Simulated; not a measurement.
# HoGe6Cr5As, PBE: a self-consistent calculation at fixed positions

Program: an electronic-structure code (development build), plane waves with its own PAW datasets. The cell is a crystal's, with a point defect. It was generated, and needn't be a real material.

## Input

Lengths are in Å, energies in eV and positions fractional. Keys for the starting density, mixing and convergence are left out.

```yaml
crystal:
  lattice:
    - [2.780468, 4.643831, 0.155589]
    - [-2.697759, 4.596079, 0.016594]
    - [0.22303, 0.159512, 8.430723]
  atoms:
    - { symbol: Ho, position: [0.019248, 0.01137, 0.988516] }
    - { symbol: Ge, position: [0.357671, 0.333067, 0.494421] }
    - { symbol: Ge, position: [0.650787, 0.67668, 0.511991] }
    - { symbol: Ge, position: [0.339458, 0.343895, 0.998065] }
    - { symbol: Ge, position: [0.67048, 0.662257, 0.007393] }
    - { symbol: Ge, position: [0.990877, 0.98829, 0.35054] }
    - { symbol: Ge, position: [0.966855, 0.994222, 0.668229] }
    - { symbol: Cr, position: [0.48394, 0.508337, 0.248256] }
    - { symbol: Cr, position: [0.49087, 0.987617, 0.251391] }
    - { symbol: As, position: [0.996973, 0.497425, 0.266698] }
    - { symbol: Cr, position: [0.990114, 0.492878, 0.739928] }
    - { symbol: Cr, position: [0.479063, 0.037714, 0.748857] }
    - { symbol: Cr, position: [0.512464, 0.489108, 0.743419] }
kpoints:
  mp_grid: { grid: [4, 4, 2], shift: [0.0, 0.0, 0.0] }
magnetization:
  spin_polarized: false
scf:
  occupations: { method: fermi_dirac }
  lower_state_search: "off"
hamiltonian:
  pseudopotentials: { kind: paw }
  xc: pbe
basis:
  ecutwfc: 420
```

## Result

- Free energy: -58830.8793 eV per cell, -4525.4523 eV per atom (its zero depends on the PAW datasets)
- Energy extrapolated to zero smearing: -58830.3708 eV per cell
- Valence electrons: 190
- k-points at the start of the run: 20
- Spin: not polarised

Electrons near each atom are the smooth valence density's integral over a sphere (radii in Å: Ho 1.40, Ge 1.40, Cr 1.40, As 1.40). The spheres may overlap, only waves up to 11 Å⁻¹ are summed, and the values aren't ionic charges.

| Atom | Electrons |
|---|---|
| Ho 1 | 19.03 |
| Ge 2 | 13.10 |
| Ge 3 | 13.08 |
| Ge 4 | 13.13 |
| Ge 5 | 13.09 |
| Ge 6 | 12.88 |
| Ge 7 | 12.98 |
| Cr 8 | 13.50 |
| Cr 9 | 13.44 |
| As 10 | 14.23 |
| Cr 11 | 13.42 |
| Cr 12 | 13.52 |
| Cr 13 | 13.57 |

Long-wave Fourier components of the smooth valence density, as its integral over the cell times exp(-iG·r), in electrons:

| h k l | d, Å | Re | Im |
|---|---|---|---|
| 0 0 1 | 8.418 | 2.38 | 1.52 |
| 1 0 0 | 4.741 | -8.46 | 0.26 |
| 0 1 0 | 4.675 | -7.65 | -2.11 |
| 1 1 0 | 4.617 | -4.38 | 0.61 |
| 1 0 1 | 4.248 | 1.39 | -2.52 |
| 0 0 2 | 4.209 | -15.8 | 1.67 |
| 0 1 -1 | 4.131 | -0.50 | -4.15 |
| 1 1 1 | 4.113 | 3.19 | -2.92 |
| 0 1 1 | 4.044 | 9.49 | 0.50 |
| 1 0 -1 | 4.024 | 8.11 | -4.60 |
| 1 1 -1 | 3.987 | 6.45 | -7.38 |
| 1 0 2 | 3.252 | 7.25 | 4.75 |
| 1 1 2 | 3.169 | 6.30 | -0.07 |
| 0 1 -2 | 3.168 | 3.10 | -2.50 |

This state isn't known to be the ground state.
